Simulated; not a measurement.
# O8Hg2S2, LDA: a self-consistent calculation at fixed positions

Program: an electronic-structure code (development build), plane waves with its own PAW datasets. The cell is strained, with displaced atoms. It was generated, and needn't be a real material.

## Input

Lengths are in Å, energies in eV and positions fractional. Keys for the starting density, mixing and convergence are left out.

```yaml
crystal:
  lattice:
    - [4.713231, -0.155528, 0.086388]
    - [-0.156699, 4.811226, 0.052993]
    - [0.118812, 0.072339, 6.697053]
  atoms:
    - { symbol: O, position: [0.689037, 0.078442, 0.998085] }
    - { symbol: O, position: [0.310871, 0.555224, 0.499825] }
    - { symbol: O, position: [0.348117, 0.696602, 0.997936] }
    - { symbol: O, position: [0.637128, 0.197433, 0.49973] }
    - { symbol: O, position: [0.817484, 0.644671, 0.188211] }
    - { symbol: O, position: [0.82501, 0.643571, 0.81092] }
    - { symbol: O, position: [0.173779, 0.162621, 0.696076] }
    - { symbol: O, position: [0.184798, 0.157527, 0.308665] }
    - { symbol: Hg, position: [0.170584, 0.247297, 0.992891] }
    - { symbol: Hg, position: [0.835851, 0.751393, 0.498587] }
    - { symbol: S, position: [0.688748, 0.752236, 0.005627] }
    - { symbol: S, position: [0.331633, 0.257199, 0.50083] }
kpoints:
  mp_grid: { grid: [4, 4, 3], shift: [0.5, 0.0, 0.0] }
magnetization:
  spin_polarized: false
scf:
  occupations: { method: fermi_dirac }
  lower_state_search: "off"
hamiltonian:
  pseudopotentials: { kind: paw }
  xc: lda
basis:
  ecutwfc: 420
```

## Result

- Free energy: -33216.8745 eV per cell, -2768.0729 eV per atom (its zero depends on the PAW datasets)
- Energy extrapolated to zero smearing: -33216.8741 eV per cell
- Valence electrons: 100
- k-points at the start of the run: 24
- Spin: not polarised

Electrons near each atom are the smooth valence density's integral over a sphere (radii in Å: O 0.95, Hg 1.40, S 1.32). The spheres may overlap, only waves up to 11 Å⁻¹ are summed, and the values aren't ionic charges.

| Atom | Electrons |
|---|---|
| O 1 | 5.75 |
| O 2 | 5.95 |
| O 3 | 5.70 |
| O 4 | 5.86 |
| O 5 | 5.88 |
| O 6 | 5.80 |
| O 7 | 5.88 |
| O 8 | 5.81 |
| Hg 9 | 18.57 |
| Hg 10 | 18.41 |
| S 11 | 8.79 |
| S 12 | 9.71 |

Long-wave Fourier components of the smooth valence density, as the integral over the cell of the density times exp(-iG·r), in electrons:

| h k l | d, Å | Re | Im |
|---|---|---|---|
| 0 0 1 | 6.692 | 0.33 | 0.71 |
| 0 1 0 | 4.803 | -0.90 | -1.40 |
| 1 0 0 | 4.703 | 11.2 | -0.54 |
| 0 1 1 | 3.946 | 3.06 | -11.9 |
| 1 0 1 | 3.917 | 1.15 | -11.1 |
| 0 1 -1 | 3.859 | 1.03 | -11.6 |
| 1 0 -1 | 3.783 | -0.41 | -12.5 |
| 1 -1 0 | 3.477 | 32.1 | -0.38 |
| 0 0 2 | 3.346 | 37.0 | 1.68 |
| 1 1 0 | 3.254 | -30.7 | 1.77 |
| 1 -1 1 | 3.099 | -4.02 | 15.6 |
| 1 -1 -1 | 3.072 | -2.67 | 15.1 |
| 1 1 1 | 2.976 | -2.26 | -16.8 |
| 1 1 -1 | 2.880 | -2.67 | -15.9 |

This state isn't known to be the ground state.
